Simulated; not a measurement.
# TbIrO6Ba2, r2SCAN: a self-consistent calculation at fixed positions

Program: an electronic-structure code (development build), plane waves with its own PAW datasets. The cell is a slab in vacuum. It was generated, and needn't be a real material.

## Input

Lengths are in Å, energies in eV and positions fractional. Keys for the starting density, mixing and convergence are left out.

```yaml
crystal:
  lattice:
    - [5.872936, 0.0, 0.0]
    - [-3.140655, -9.706104, 0.0]
    - [0.0, 0.0, 19.0321355]
  atoms:
    - { symbol: Tb, position: [0.478886, 0.538071, 0.44661305] }
    - { symbol: Ir, position: [0.84303, 0.283836, 0.50993841] }
    - { symbol: O, position: [0.139464, 0.410719, 0.47218592] }
    - { symbol: O, position: [0.141839, 0.9006, 0.47043551] }
    - { symbol: O, position: [0.551313, 0.14968, 0.53998354] }
    - { symbol: O, position: [0.526476, 0.643058, 0.55338696] }
    - { symbol: O, position: [0.65342, 0.399721, 0.47557019] }
    - { symbol: O, position: [0.028164, 0.152456, 0.54234932] }
    - { symbol: Ba, position: [0.013063, 0.60597, 0.54377093] }
    - { symbol: Ba, position: [0.669336, 0.911088, 0.47751627] }
kpoints:
  mp_grid: { grid: [3, 2, 1], shift: [0.0, 0.5, 0.0] }
magnetization:
  spin_polarized: false
scf:
  occupations: { method: fermi_dirac }
hamiltonian:
  pseudopotentials: { kind: paw }
  xc: r2scan
efield:
  axis: 3
  dipole_correction: true
  amplitude: -0.115
basis:
  ecutwfc: 500
```

## Result

- Free energy: -37236.7873 eV per cell, -3723.6787 eV per atom (its zero depends on the PAW datasets)
- Energy extrapolated to zero smearing: -37236.5884 eV per cell
- Valence electrons: 92
- k-points at the start of the run: 3
- Spin: not polarised

Electrons near each atom are the smooth valence density's integral over a sphere (radii in Å: Tb 1.40, Ir 1.40, O 0.95, Ba 1.40). The spheres may overlap, only waves up to 11 Å⁻¹ are summed, and the values aren't ionic charges.

| Atom | Electrons |
|---|---|
| Tb 1 | 17.12 |
| Ir 2 | 16.11 |
| O 3 | 5.71 |
| O 4 | 5.37 |
| O 5 | 5.46 |
| O 6 | 5.53 |
| O 7 | 5.70 |
| O 8 | 5.39 |
| Ba 9 | 7.33 |
| Ba 10 | 7.28 |

Long-wave Fourier components of the smooth valence density, as the integral over the cell of the density times exp(-iG·r), in electrons:

| h k l | d, Å | Re | Im |
|---|---|---|---|
| 0 0 1 | 19.032 | -88.1 | -1.66 |
| 0 1 0 | 9.706 | -21.6 | -9.83 |
| 0 0 2 | 9.516 | 77.4 | 3.13 |
| 0 1 1 | 8.647 | 22.2 | 13.9 |
| 0 1 -1 | 8.647 | 18.2 | 6.36 |
| 0 1 2 | 6.795 | -20.3 | -18.0 |
| 0 1 -2 | 6.795 | -12.6 | -3.86 |
| 0 0 3 | 6.344 | -61.8 | -4.25 |
| 1 -1 0 | 5.653 | -0.51 | 12.5 |
| 1 0 0 | 5.588 | -5.76 | 12.4 |
| 1 -1 1 | 5.419 | 2.02 | -17.4 |
| 1 -1 -1 | 5.419 | 0.39 | -6.34 |
| 1 0 1 | 5.361 | 3.06 | -7.21 |
| 1 0 -1 | 5.361 | 6.82 | -17.2 |

This state isn't known to be the ground state. Spin polarisation was switched off, and a magnetic state may lie much lower.
